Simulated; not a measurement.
# Ni12Si4, a composed functional: a self-consistent calculation at fixed positions

Program: an electronic-structure code (development build), plane waves with its own PAW datasets. The cell is a known structure type with other elements put in, at an estimated volume. It was generated, and needn't be a real material.

## Input

Lengths are in Å, energies in eV and positions fractional. Keys for the starting density, mixing and convergence are left out.

```yaml
crystal:
  lattice:
    - [5.690607, 0.0, 0.0]
    - [0.0, 7.211037, 0.0]
    - [0.0, 0.0, 4.785999]
  atoms:
    - { symbol: Ni, position: [0.17986, 0.0615, 0.15443] }
    - { symbol: Ni, position: [0.32014, 0.9385, 0.65443] }
    - { symbol: Ni, position: [0.67986, 0.4385, 0.34557] }
    - { symbol: Ni, position: [0.82014, 0.5615, 0.84557] }
    - { symbol: Ni, position: [0.82014, 0.9385, 0.84557] }
    - { symbol: Ni, position: [0.67986, 0.0615, 0.34557] }
    - { symbol: Ni, position: [0.32014, 0.5615, 0.65443] }
    - { symbol: Ni, position: [0.17986, 0.4385, 0.15443] }
    - { symbol: Ni, position: [0.02798, 0.25, 0.63106] }
    - { symbol: Ni, position: [0.47202, 0.75, 0.13106] }
    - { symbol: Ni, position: [0.52798, 0.25, 0.86894] }
    - { symbol: Ni, position: [0.97202, 0.75, 0.36894] }
    - { symbol: Si, position: [0.38224, 0.25, 0.438] }
    - { symbol: Si, position: [0.11776, 0.75, 0.938] }
    - { symbol: Si, position: [0.88224, 0.25, 0.062] }
    - { symbol: Si, position: [0.61776, 0.75, 0.562] }
kpoints:
  mp_grid: { grid: [3, 3, 4], shift: [0.0, 0.5, 0.5] }
magnetization:
  spin_polarized: false
scf:
  occupations: { method: methfessel_paxton, width: 0.0134 }
  lower_state_search: "off"
hamiltonian:
  pseudopotentials: { kind: paw }
  xc: { exchange: { rpw86: 0.47, pbe: 0.53 }, correlation: vwn5 }
basis:
  ecutwfc: 420
```

## Result

- Free energy: -73225.7435 eV per cell, -4576.6090 eV per atom (its zero depends on the PAW datasets)
- Energy extrapolated to zero smearing: -73225.7436 eV per cell
- Valence electrons: 232
- k-points at the start of the run: 8
- Spin: not polarised

Electrons near each atom are the smooth valence density's integral over a sphere (radii in Å: Ni 1.38, Si 1.40). The spheres may overlap, only waves up to 11 Å⁻¹ are summed, and the values aren't ionic charges.

| Atom | Electrons |
|---|---|
| Ni 1 | 17.84 |
| Ni 2 | 17.84 |
| Ni 3 | 17.84 |
| Ni 4 | 17.84 |
| Ni 5 | 17.84 |
| Ni 6 | 17.84 |
| Ni 7 | 17.84 |
| Ni 8 | 17.84 |
| Ni 9 | 17.70 |
| Ni 10 | 17.70 |
| Ni 11 | 17.70 |
| Ni 12 | 17.70 |
| Si 13 | 4.27 |
| Si 14 | 4.27 |
| Si 15 | 4.27 |
| Si 16 | 4.27 |

Long-wave Fourier components of the smooth valence density, as its integral over the cell times exp(-iG·r), in electrons:

| h k l | d, Å | Re | Im |
|---|---|---|---|
| 0 1 1 | 3.988 | 3.78 | 0.00 |
| 0 1 -1 | 3.988 | -3.78 | 0.00 |
| 1 0 1 | 3.663 | -6.34 | 0.00 |
| 1 0 -1 | 3.663 | -6.34 | 0.00 |
| 0 2 0 | 3.606 | 18.7 | 0.00 |
| 1 1 1 | 3.266 | -11.7 | 0.00 |
| 1 1 -1 | 3.266 | -11.7 | 0.00 |
| 1 -1 1 | 3.266 | 11.7 | 0.00 |
| 1 -1 -1 | 3.266 | 11.7 | 0.00 |
| 2 0 0 | 2.845 | -17.3 | 0.00 |
| 2 1 0 | 2.647 | -44.6 | 0.00 |
| 2 -1 0 | 2.647 | 44.6 | 0.00 |
| 1 2 1 | 2.570 | 49.1 | 0.00 |
| 1 2 -1 | 2.570 | 49.1 | 0.00 |

This state isn't known to be the ground state.
